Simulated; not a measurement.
# Cs2Tm2Cd2Te6, PBE: a self-consistent calculation at fixed positions

Program: an electronic-structure code (development build), plane waves with its own PAW datasets. The cell is strained, with displaced atoms. It was generated, and needn't be a real material.

## Input

Lengths are in Å, energies in eV and positions fractional. Keys for the starting density, mixing and convergence are left out.

```yaml
crystal:
  lattice:
    - [4.385174, -0.011882, 0.025501]
    - [2.215013, -8.259376, -0.04217]
    - [-0.06692, -0.076362, -11.437383]
  atoms:
    - { symbol: Cs, position: [0.244062, 0.499028, 0.260245] }
    - { symbol: Cs, position: [0.743679, 0.498091, 0.759903] }
    - { symbol: Tm, position: [0.048378, 0.007363, 0.489879] }
    - { symbol: Tm, position: [0.981053, 0.001634, 0.005971] }
    - { symbol: Cd, position: [0.482458, 0.067334, 0.773961] }
    - { symbol: Cd, position: [0.585454, 0.882014, 0.243562] }
    - { symbol: Te, position: [0.369435, 0.267729, 0.541259] }
    - { symbol: Te, position: [0.606448, 0.775359, 0.026473] }
    - { symbol: Te, position: [0.628468, 0.741113, 0.449999] }
    - { symbol: Te, position: [0.3645, 0.259353, 0.949335] }
    - { symbol: Te, position: [0.046005, 0.878697, 0.73169] }
    - { symbol: Te, position: [0.960725, 0.116385, 0.24357] }
kpoints:
  mp_grid: { grid: [4, 2, 2], shift: [0.5, 0.0, 0.0] }
magnetization:
  spin_polarized: false
scf:
  occupations: { method: fermi_dirac }
  lower_state_search: "off"
hamiltonian:
  pseudopotentials: { kind: paw }
  xc: pbe
basis:
  ecutwfc: 420
```

## Result

- Free energy: -95563.5893 eV per cell, -7963.6324 eV per atom (its zero depends on the PAW datasets)
- Energy extrapolated to zero smearing: -95563.1457 eV per cell
- Valence electrons: 200
- k-points at the start of the run: 8
- Spin: not polarised

Electrons near each atom are the smooth valence density's integral over a sphere (radii in Å: Cs 1.40, Tm 1.40, Cd 1.40, Te 1.40). The spheres may overlap, only waves up to 11 Å⁻¹ are summed, and the values aren't ionic charges.

| Atom | Electrons |
|---|---|
| Cs 1 | 6.70 |
| Cs 2 | 6.71 |
| Tm 3 | 20.84 |
| Tm 4 | 20.92 |
| Cd 5 | 18.87 |
| Cd 6 | 18.88 |
| Te 7 | 14.13 |
| Te 8 | 14.26 |
| Te 9 | 14.21 |
| Te 10 | 14.24 |
| Te 11 | 14.24 |
| Te 12 | 14.22 |

Long-wave Fourier components of the smooth valence density, as its integral over the cell times exp(-iG·r), in electrons:

| h k l | d, Å | Re | Im |
|---|---|---|---|
| 0 0 1 | 11.436 | 2.81 | -1.07 |
| 0 1 0 | 8.253 | 79.5 | 3.80 |
| 0 1 1 | 6.735 | 21.3 | -1.15 |
| 0 1 -1 | 6.650 | -9.14 | -0.55 |
| 0 0 2 | 5.718 | 13.1 | 7.17 |
| 0 1 2 | 4.730 | 5.63 | -5.39 |
| 0 1 -2 | 4.671 | 1.04 | -4.23 |
| 1 1 0 | 4.244 | -7.44 | -2.10 |
| 1 0 0 | 4.232 | -4.55 | 0.91 |
| 0 2 0 | 4.126 | 13.5 | 8.46 |
| 1 1 -1 | 3.989 | 14.4 | 8.24 |
| 1 0 -1 | 3.988 | -18.9 | 12.4 |
| 1 1 1 | 3.968 | -22.4 | 5.49 |
| 1 0 1 | 3.950 | 11.0 | 3.07 |

This state isn't known to be the ground state.
